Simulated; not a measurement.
# Ta2O7SrCa2, r2SCAN: a self-consistent calculation at fixed positions

Program: an electronic-structure code (development build), plane waves with its own PAW datasets. The cell is a known structure type with other elements put in, at an estimated volume. It was generated, and needn't be a real material.

## Input

Lengths are in Å, energies in eV and positions fractional. Keys for the starting density, mixing and convergence are left out.

```yaml
crystal:
  lattice:
    - [0.0, 4.186812, 0.0]
    - [4.186812, 0.0, 0.0]
    - [2.093406, 2.093406, -9.645811]
  atoms:
    - { symbol: Ta, position: [0.38532, 0.38532, 0.22936] }
    - { symbol: Ta, position: [0.61468, 0.61468, 0.77064] }
    - { symbol: O, position: [0.2817, 0.2817, 0.4366] }
    - { symbol: O, position: [0.7183, 0.7183, 0.5634] }
    - { symbol: O, position: [0.6014, 0.1014, 0.7972] }
    - { symbol: O, position: [0.1014, 0.6014, 0.7972] }
    - { symbol: O, position: [0.3986, 0.8986, 0.2028] }
    - { symbol: O, position: [0.8986, 0.3986, 0.2028] }
    - { symbol: Sr, position: [0.0, 0.0, 0.0] }
    - { symbol: O, position: [0.5, 0.5, 0.0] }
    - { symbol: Ca, position: [0.75, 0.25, 0.5] }
    - { symbol: Ca, position: [0.25, 0.75, 0.5] }
kpoints:
  mp_grid: { grid: [5, 5, 2], shift: [0.0, 0.0, 0.5] }
magnetization:
  spin_polarized: false
scf:
  occupations: { method: fermi_dirac, width: 0.039 }
  lower_state_search: "off"
hamiltonian:
  pseudopotentials: { kind: paw }
  xc: r2scan
basis:
  ecutwfc: 500
```

## Result

- Free energy: -31081.9669 eV per cell, -2590.1639 eV per atom (its zero depends on the PAW datasets)
- Energy extrapolated to zero smearing: -31081.9456 eV per cell
- Valence electrons: 98
- k-points at the start of the run: 15
- Spin: not polarised

Electrons near each atom are the smooth valence density's integral over a sphere (radii in Å: Ta 1.40, O 0.95, Sr 1.40, Ca 1.40). The spheres may overlap, only waves up to 11 Å⁻¹ are summed, and the values aren't ionic charges.

| Atom | Electrons |
|---|---|
| Ta 1 | 11.32 |
| Ta 2 | 11.32 |
| O 3 | 5.89 |
| O 4 | 5.89 |
| O 5 | 5.69 |
| O 6 | 5.69 |
| O 7 | 5.69 |
| O 8 | 5.69 |
| Sr 9 | 7.93 |
| O 10 | 5.66 |
| Ca 11 | 8.98 |
| Ca 12 | 8.98 |

Long-wave Fourier components of the smooth valence density, as its integral over the cell times exp(-iG·r), in electrons:

| h k l | d, Å | Re | Im |
|---|---|---|---|
| 0 0 1 | 9.646 | -4.33 | 0.00 |
| 0 0 2 | 4.823 | -1.13 | 0.00 |
| 0 1 0 | 4.092 | -13.9 | 0.00 |
| 0 1 1 | 4.092 | -13.9 | 0.00 |
| 1 0 0 | 4.092 | -13.9 | 0.00 |
| 1 0 1 | 4.092 | -13.9 | 0.00 |
| 0 1 2 | 3.509 | 14.5 | 0.00 |
| 0 1 -1 | 3.509 | 14.5 | 0.00 |
| 1 0 2 | 3.509 | 14.5 | 0.00 |
| 1 0 -1 | 3.509 | 14.5 | 0.00 |
| 0 0 3 | 3.215 | -25.8 | 0.00 |
| 1 1 1 | 2.961 | 1.59 | 0.00 |
| 1 -1 0 | 2.961 | 1.59 | 0.00 |
| 0 1 3 | 2.837 | 3.18 | 0.00 |

This state isn't known to be the ground state.
